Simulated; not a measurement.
# Ni2Hf3, a composed functional: a self-consistent calculation at fixed positions

Program: an electronic-structure code (development build), plane waves with its own PAW datasets. The cell is a crystal's, with a point defect. It was generated, and needn't be a real material.

## Input

Lengths are in Å, energies in eV and positions fractional. Keys for the starting density, mixing and convergence are left out.

```yaml
crystal:
  lattice:
    - [-3.21464, 3.244254, 2.702554]
    - [3.197267, -3.23913, 2.675119]
    - [3.218775, 3.243266, -2.696305]
  atoms:
    - { symbol: Ni, position: [0.22205, 0.203224, 0.987248] }
    - { symbol: Ni, position: [0.77441, 0.791624, 0.041154] }
    - { symbol: Hf, position: [0.650615, 0.147408, 0.807] }
    - { symbol: Hf, position: [0.156834, 0.34745, 0.472083] }
    - { symbol: Hf, position: [0.381079, 0.864681, 0.226213] }
kpoints:
  mp_grid: { grid: [4, 5, 4], shift: [0.5, 0.5, 0.0] }
magnetization:
  spin_polarized: false
scf:
  occupations: { method: fermi_dirac }
  lower_state_search: "off"
hamiltonian:
  pseudopotentials: { kind: paw }
  xc: { exchange: { slater: 0.86, pbe: 0.14 }, correlation: pbe }
basis:
  ecutwfc: 420
```

## Result

- Free energy: -57826.6503 eV per cell, -11565.3301 eV per atom (its zero depends on the PAW datasets)
- Energy extrapolated to zero smearing: -57826.5341 eV per cell
- Valence electrons: 114
- k-points at the start of the run: 40
- Spin: not polarised

Electrons near each atom are the smooth valence density's integral over a sphere (radii in Å: Ni 1.38, Hf 1.40). The spheres may overlap, only waves up to 11 Å⁻¹ are summed, and the values aren't ionic charges.

| Atom | Electrons |
|---|---|
| Ni 1 | 17.57 |
| Ni 2 | 17.64 |
| Hf 3 | 23.96 |
| Hf 4 | 23.84 |
| Hf 5 | 23.99 |

Long-wave Fourier components of the smooth valence density, as its integral over the cell times exp(-iG·r), in electrons:

| h k l | d, Å | Re | Im |
|---|---|---|---|
| 0 0 1 | 4.565 | 20.5 | -7.68 |
| 1 -1 0 | 4.559 | -3.42 | 22.3 |
| 1 0 0 | 4.144 | -10.7 | -14.3 |
| 0 1 -1 | 4.136 | -6.42 | 13.1 |
| 1 0 -1 | 4.135 | 14.7 | 18.8 |
| 0 1 0 | 4.108 | 22.6 | -17.5 |
| 1 -1 1 | 3.244 | 16.9 | -19.1 |
| 1 -1 -1 | 3.208 | 6.87 | -13.4 |
| 1 1 -1 | 2.689 | 23.2 | -7.07 |
| 2 -1 0 | 2.553 | 37.5 | -0.21 |
| 0 1 -2 | 2.551 | -42.1 | -13.8 |
| 1 0 1 | 2.549 | -29.3 | 15.9 |
| 1 -2 1 | 2.543 | 38.6 | 3.09 |
| 1 0 -2 | 2.542 | 28.0 | -12.5 |

This state isn't known to be the ground state.
